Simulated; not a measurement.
# Ni2Ti4O8, PBE +U: a self-consistent calculation at fixed positions

Program: an electronic-structure code (development build), plane waves with its own PAW datasets. The cell is a known structure type with other elements put in, at an estimated volume. It was generated, and needn't be a real material.

## Input

Lengths are in Å, energies in eV and positions fractional. Keys for the starting density, mixing and convergence are left out.

```yaml
crystal:
  lattice:
    - [0.0, 4.2459558, 4.2459558]
    - [4.2459558, 0.0, 4.2459558]
    - [4.2459558, 4.2459558, 0.0]
  atoms:
    - { symbol: Ni, position: [0.125, 0.125, 0.125], spin: 2.0 }
    - { symbol: Ni, position: [0.875, 0.875, 0.875], spin: 2.0 }
    - { symbol: Ti, position: [0.5, 0.5, 0.5], spin: 1.0 }
    - { symbol: Ti, position: [0.0, 0.5, 0.5], spin: 1.0 }
    - { symbol: Ti, position: [0.5, 0.5, 0.0], spin: 1.0 }
    - { symbol: Ti, position: [0.5, 0.0, 0.5], spin: 1.0 }
    - { symbol: O, position: [0.2669, 0.2669, 0.2669] }
    - { symbol: O, position: [0.3007, 0.7331, 0.7331] }
    - { symbol: O, position: [0.2669, 0.2669, 0.6993] }
    - { symbol: O, position: [0.7331, 0.3007, 0.7331] }
    - { symbol: O, position: [0.6993, 0.2669, 0.2669] }
    - { symbol: O, position: [0.7331, 0.7331, 0.7331] }
    - { symbol: O, position: [0.2669, 0.6993, 0.2669] }
    - { symbol: O, position: [0.7331, 0.7331, 0.3007] }
kpoints:
  mp_grid: { grid: [4, 4, 4], shift: [0.0, 0.0, 0.0] }
magnetization:
  spin_polarized: true
scf:
  occupations: { method: fermi_dirac, width: 0.0693 }
  lower_state_search: full
hamiltonian:
  pseudopotentials: { kind: paw }
  xc: pbe
  hubbard:
    projectors: all-electron-ortho-atomic
    sites:
      - { species: Ni, l: d, u_eff: 5.39 }
      - { species: Ti, l: d, u_eff: 2.58 }
total_charge: -2
basis:
  ecutwfc: 420
```

## Result

- Free energy: -26193.4473 eV per cell, -1870.9605 eV per atom (its zero depends on the PAW datasets)
- Energy extrapolated to zero smearing: -26193.4472 eV per cell
- Valence electrons: 134
- k-points at the start of the run: 36 (the crystal's symmetry wasn't imposed)
- Spin: collinear
- Total spin moment of the cell: about 0.0 μB

Electrons near each atom are the smooth valence density's integral over a sphere (radii in Å: Ni 1.38, Ti 1.40, O 0.95). The spheres may overlap, only waves up to 11 Å⁻¹ are summed, and the values aren't ionic charges. The spin moments are the program's own, from other spheres that don't overlap.

| Atom | Electrons | Spin moment, μB |
|---|---|---|
| Ni 1 | 17.60 | -0.90 |
| Ni 2 | 17.60 | 0.90 |
| Ti 3 | 12.06 | 0.64 |
| Ti 4 | 12.06 | -0.64 |
| Ti 5 | 12.06 | -0.64 |
| Ti 6 | 12.06 | 0.64 |
| O 7 | 5.85 | -0.02 |
| O 8 | 5.85 | -0.01 |
| O 9 | 5.86 | 0.01 |
| O 10 | 5.85 | 0.02 |
| O 11 | 5.85 | -0.01 |
| O 12 | 5.86 | -0.01 |
| O 13 | 5.85 | 0.01 |
| O 14 | 5.85 | 0.02 |

Long-wave Fourier components of the smooth valence density, as its integral over the cell times exp(-iG·r), in electrons:

| h k l | d, Å | Re | Im |
|---|---|---|---|
| 0 0 1 | 4.903 | -3.39 | -0.01 |
| 0 1 0 | 4.903 | -3.45 | 0.00 |
| 1 0 0 | 4.903 | -3.45 | 0.00 |
| 1 1 1 | 4.903 | 3.39 | 0.01 |
| 1 1 0 | 4.246 | -0.04 | 0.00 |
| 0 1 -1 | 3.002 | 28.8 | -0.03 |
| 1 0 -1 | 3.002 | 28.9 | -0.03 |
| 1 1 2 | 3.002 | -29.0 | -0.06 |
| 1 2 1 | 3.002 | -28.9 | -0.03 |
| 1 -1 0 | 3.002 | 28.8 | 0.00 |
| 2 1 1 | 3.002 | -28.8 | -0.03 |
| 1 2 2 | 2.560 | -28.9 | -0.10 |
| 2 1 2 | 2.560 | -28.8 | -0.10 |
| 0 1 2 | 2.560 | -28.9 | -0.10 |

This state isn't known to be the ground state.
